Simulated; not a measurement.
# Zr2Au, PBE: a self-consistent calculation at fixed positions

Program: an electronic-structure code (development build), plane waves with its own PAW datasets. The cell matches entry 1510330 of the Crystallography Open Database, at 0.974 times its volume per atom.

## Input

Lengths are in Å, energies in eV and positions fractional. Keys for the starting density, mixing and convergence are left out.

```yaml
crystal:
  lattice:
    - [0.0, 3.243208, 0.0]
    - [3.243208, 0.0, 0.0]
    - [1.621604, 1.621604, -5.699403]
  atoms:
    - { symbol: Zr, position: [0.34, 0.34, 0.32] }
    - { symbol: Zr, position: [0.66, 0.66, 0.68] }
    - { symbol: Au, position: [0.0, 0.0, 0.0] }
kpoints:
  mp_grid: { grid: [6, 6, 3], shift: [0.0, 0.0, 0.0] }
magnetization:
  spin_polarized: false
scf:
  occupations: { method: fermi_dirac }
  lower_state_search: "off"
hamiltonian:
  pseudopotentials: { kind: paw }
  xc: pbe
basis:
  ecutwfc: 420
```

## Result

- Free energy: -21518.2295 eV per cell, -7172.7432 eV per atom (its zero depends on the PAW datasets)
- Energy extrapolated to zero smearing: -21518.2024 eV per cell
- Valence electrons: 43
- k-points at the start of the run: 34
- Spin: not polarised

Electrons near each atom are the smooth valence density's integral over a sphere (radii in Å: Zr 1.40, Au 1.40). The spheres may overlap, only waves up to 11 Å⁻¹ are summed, and the values aren't ionic charges.

| Atom | Electrons |
|---|---|
| Zr 1 | 10.10 |
| Zr 2 | 10.10 |
| Au 3 | 18.02 |

Long-wave Fourier components of the smooth valence density, as its integral over the cell times exp(-iG·r), in electrons:

| h k l | d, Å | Re | Im |
|---|---|---|---|
| 0 0 1 | 5.699 | 8.18 | 0.00 |
| 0 1 0 | 3.119 | 5.52 | 0.00 |
| 0 1 1 | 3.119 | 5.52 | 0.00 |
| 1 0 0 | 3.119 | 5.52 | 0.00 |
| 1 0 1 | 3.119 | 5.52 | 0.00 |
| 0 0 2 | 2.850 | 4.19 | 0.00 |
| 0 1 2 | 2.467 | 18.5 | 0.00 |
| 0 1 -1 | 2.467 | 18.5 | 0.00 |
| 1 0 2 | 2.467 | 18.5 | 0.00 |
| 1 0 -1 | 2.467 | 18.5 | 0.00 |
| 1 1 1 | 2.293 | 16.7 | 0.00 |
| 1 -1 0 | 2.293 | 16.7 | 0.00 |
| 1 1 0 | 2.127 | 4.77 | 0.00 |
| 1 1 2 | 2.127 | 4.77 | 0.00 |

This state isn't known to be the ground state.
